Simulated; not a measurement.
# Ge2Cd2P4Sc, PBE: a self-consistent calculation at fixed positions

Program: an electronic-structure code (development build), plane waves with its own PAW datasets. The cell is a crystal's, with a point defect. It was generated, and needn't be a real material.

## Input

Lengths are in Å, energies in eV and positions fractional. Keys for the starting density, mixing and convergence are left out.

```yaml
crystal:
  lattice:
    - [0.0241, 6.028151, -0.02212]
    - [6.011174, 0.0241, -0.022374]
    - [3.038625, 3.046875, -5.665853]
  atoms:
    - { symbol: Ge, position: [0.49763, 0.45196, 0.016861] }
    - { symbol: Ge, position: [0.208911, 0.724058, 0.514302] }
    - { symbol: Cd, position: [0.982665, 0.97634, 0.017203] }
    - { symbol: Cd, position: [0.749248, 0.246359, 0.505516] }
    - { symbol: P, position: [0.400182, 0.425165, 0.715514] }
    - { symbol: P, position: [0.583847, 0.140108, 0.259235] }
    - { symbol: P, position: [0.862737, 0.843658, 0.75943] }
    - { symbol: P, position: [0.113928, 0.613112, 0.273528] }
    - { symbol: Sc, position: [0.475553, 0.069417, 0.984104] }
kpoints:
  mp_grid: { grid: [4, 4, 3], shift: [0.5, 0.0, 0.5] }
magnetization:
  spin_polarized: false
scf:
  occupations: { method: fermi_dirac }
hamiltonian:
  pseudopotentials: { kind: paw }
  xc: pbe
total_charge: 2
basis:
  ecutwfc: 420
```

## Result

- Free energy: -30273.4395 eV per cell, -3363.7155 eV per atom (its zero depends on the PAW datasets)
- Energy extrapolated to zero smearing: -30273.3670 eV per cell
- Valence electrons: 97
- k-points at the start of the run: 24
- Spin: not polarised

Electrons near each atom are the smooth valence density's integral over a sphere (radii in Å: Ge 1.40, Cd 1.40, P 1.39, Sc 1.40). The spheres may overlap, only waves up to 11 Å⁻¹ are summed, and the values aren't ionic charges.

| Atom | Electrons |
|---|---|
| Ge 1 | 13.02 |
| Ge 2 | 12.84 |
| Cd 3 | 18.68 |
| Cd 4 | 18.79 |
| P 5 | 4.45 |
| P 6 | 4.50 |
| P 7 | 4.32 |
| P 8 | 4.38 |
| Sc 9 | 9.80 |

Long-wave Fourier components of the smooth valence density, as its integral over the cell times exp(-iG·r), in electrons:

| h k l | d, Å | Re | Im |
|---|---|---|---|
| 0 0 1 | 5.643 | 7.59 | -0.63 |
| 1 0 1 | 5.333 | -6.51 | -5.76 |
| 0 1 1 | 5.322 | 14.1 | 0.30 |
| 1 0 0 | 5.301 | -1.60 | 6.05 |
| 0 1 0 | 5.289 | 10.4 | -9.24 |
| 1 1 1 | 4.273 | -7.50 | 3.14 |
| 1 -1 0 | 4.239 | -6.83 | -10.1 |
| 1 1 2 | 3.424 | 42.3 | -4.91 |
| 1 1 0 | 3.390 | 40.5 | 22.0 |
| 1 -1 -1 | 3.390 | 43.8 | -10.8 |
| 1 -1 1 | 3.389 | 42.4 | -2.59 |
| 1 0 2 | 3.202 | -0.08 | 3.18 |
| 0 1 2 | 3.200 | 9.92 | -7.54 |
| 1 0 -1 | 3.181 | -4.70 | -2.72 |

This state isn't known to be the ground state.
